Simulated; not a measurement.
# Sc2Pt2, PBE: a self-consistent calculation at fixed positions

Program: an electronic-structure code (development build), plane waves with its own PAW datasets. The cell is a known structure type with other elements put in, at an estimated volume. It was generated, and needn't be a real material.

## Input

Lengths are in Å, energies in eV and positions fractional. Keys for the starting density, mixing and convergence are left out.

```yaml
crystal:
  lattice:
    - [3.581262, 0.0, 0.0]
    - [-1.790631, 3.101467, 0.0]
    - [0.0, 0.0, 5.85148]
  atoms:
    - { symbol: Sc, position: [0.0, 0.0, 0.0] }
    - { symbol: Sc, position: [0.0, 0.0, 0.5] }
    - { symbol: Pt, position: [0.33333, 0.66667, 0.25] }
    - { symbol: Pt, position: [0.66666, 0.33333, 0.75] }
kpoints:
  mp_grid: { grid: [6, 6, 3], shift: [0.0, 0.0, 0.5] }
magnetization:
  spin_polarized: false
scf:
  occupations: { method: fermi_dirac }
  lower_state_search: "off"
hamiltonian:
  pseudopotentials: { kind: paw }
  xc: pbe
basis:
  ecutwfc: 420
```

## Result

- Free energy: -29319.6654 eV per cell, -7329.9163 eV per atom (its zero depends on the PAW datasets)
- Energy extrapolated to zero smearing: -29319.6323 eV per cell
- Valence electrons: 58
- k-points at the start of the run: 14
- Spin: not polarised

Electrons near each atom are the smooth valence density's integral over a sphere (radii in Å: Sc 1.40, Pt 1.40). The spheres may overlap, only waves up to 11 Å⁻¹ are summed, and the values aren't ionic charges.

| Atom | Electrons |
|---|---|
| Sc 1 | 10.30 |
| Sc 2 | 10.30 |
| Pt 3 | 17.35 |
| Pt 4 | 17.35 |

Long-wave Fourier components of the smooth valence density, as its integral over the cell times exp(-iG·r), in electrons:

| h k l | d, Å | Re | Im |
|---|---|---|---|
| 0 1 0 | 3.102 | 1.90 | 0.00 |
| 1 0 0 | 3.102 | 1.90 | 0.00 |
| 1 -1 0 | 3.102 | 1.90 | 0.00 |
| 0 0 2 | 2.926 | -8.87 | 0.00 |
| 0 1 1 | 2.740 | 17.2 | 0.00 |
| 0 1 -1 | 2.740 | -17.2 | 0.00 |
| 1 0 1 | 2.740 | -17.2 | 0.00 |
| 1 0 -1 | 2.740 | 17.2 | 0.00 |
| 1 -1 1 | 2.740 | 17.2 | 0.00 |
| 1 -1 -1 | 2.740 | -17.2 | 0.00 |
| 0 1 2 | 2.128 | 15.9 | 0.00 |
| 0 1 -2 | 2.128 | 15.9 | 0.00 |
| 1 0 2 | 2.128 | 15.9 | 0.00 |
| 1 0 -2 | 2.128 | 15.9 | 0.00 |

This state isn't known to be the ground state.
